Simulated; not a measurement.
# LuSi2Ru2, PBE: a self-consistent calculation at fixed positions

Program: an electronic-structure code (development build), plane waves with its own PAW datasets. The cell is strained, with displaced atoms. It was generated, and needn't be a real material.

## Input

Lengths are in Å, energies in eV and positions fractional. Keys for the starting density, mixing and convergence are left out.

```yaml
crystal:
  lattice:
    - [-0.040562, 4.209515, -0.020498]
    - [4.180933, -0.040562, 0.093899]
    - [1.963282, 2.107813, -4.504809]
  atoms:
    - { symbol: Lu, position: [0.995394, 0.00597, 0.023104] }
    - { symbol: Si, position: [0.371896, 0.377947, 0.237501] }
    - { symbol: Si, position: [0.621941, 0.583108, 0.728748] }
    - { symbol: Ru, position: [0.752938, 0.276468, 0.479631] }
    - { symbol: Ru, position: [0.260283, 0.735268, 0.492689] }
kpoints:
  mp_grid: { grid: [5, 5, 4], shift: [0.0, 0.5, 0.0] }
magnetization:
  spin_polarized: false
scf:
  occupations: { method: fermi_dirac }
  lower_state_search: "off"
hamiltonian:
  pseudopotentials: { kind: paw }
  xc: pbe
basis:
  ecutwfc: 420
```

## Result

- Free energy: -27764.6185 eV per cell, -5552.9237 eV per atom (its zero depends on the PAW datasets)
- Energy extrapolated to zero smearing: -27764.5766 eV per cell
- Valence electrons: 65
- k-points at the start of the run: 51
- Spin: not polarised

Electrons near each atom are the smooth valence density's integral over a sphere (radii in Å: Lu 1.40, Si 1.40, Ru 1.40). The spheres may overlap, only waves up to 11 Å⁻¹ are summed, and the values aren't ionic charges.

| Atom | Electrons |
|---|---|
| Lu 1 | 22.89 |
| Si 2 | 4.11 |
| Si 3 | 4.38 |
| Ru 4 | 15.64 |
| Ru 5 | 15.53 |

Long-wave Fourier components of the smooth valence density, as its integral over the cell times exp(-iG·r), in electrons:

| h k l | d, Å | Re | Im |
|---|---|---|---|
| 0 0 1 | 4.538 | -5.03 | -5.24 |
| 0 1 0 | 3.862 | 13.4 | -1.00 |
| 1 0 1 | 3.832 | 18.2 | -2.53 |
| 1 0 0 | 3.805 | 16.2 | 0.54 |
| 0 1 1 | 3.730 | 18.9 | -3.86 |
| 1 -1 0 | 2.993 | 0.12 | 0.99 |
| 1 1 1 | 2.937 | -0.27 | -2.21 |
| 1 -1 1 | 2.545 | 31.5 | 0.13 |
| 0 1 -1 | 2.505 | 18.6 | 1.33 |
| 1 1 0 | 2.495 | 31.1 | -1.39 |
| 1 0 2 | 2.467 | 13.7 | -3.91 |
| 1 -1 -1 | 2.454 | 29.9 | 1.78 |
| 1 0 -1 | 2.446 | 15.2 | 2.56 |
| 1 1 2 | 2.437 | 29.4 | -3.03 |

This state isn't known to be the ground state.
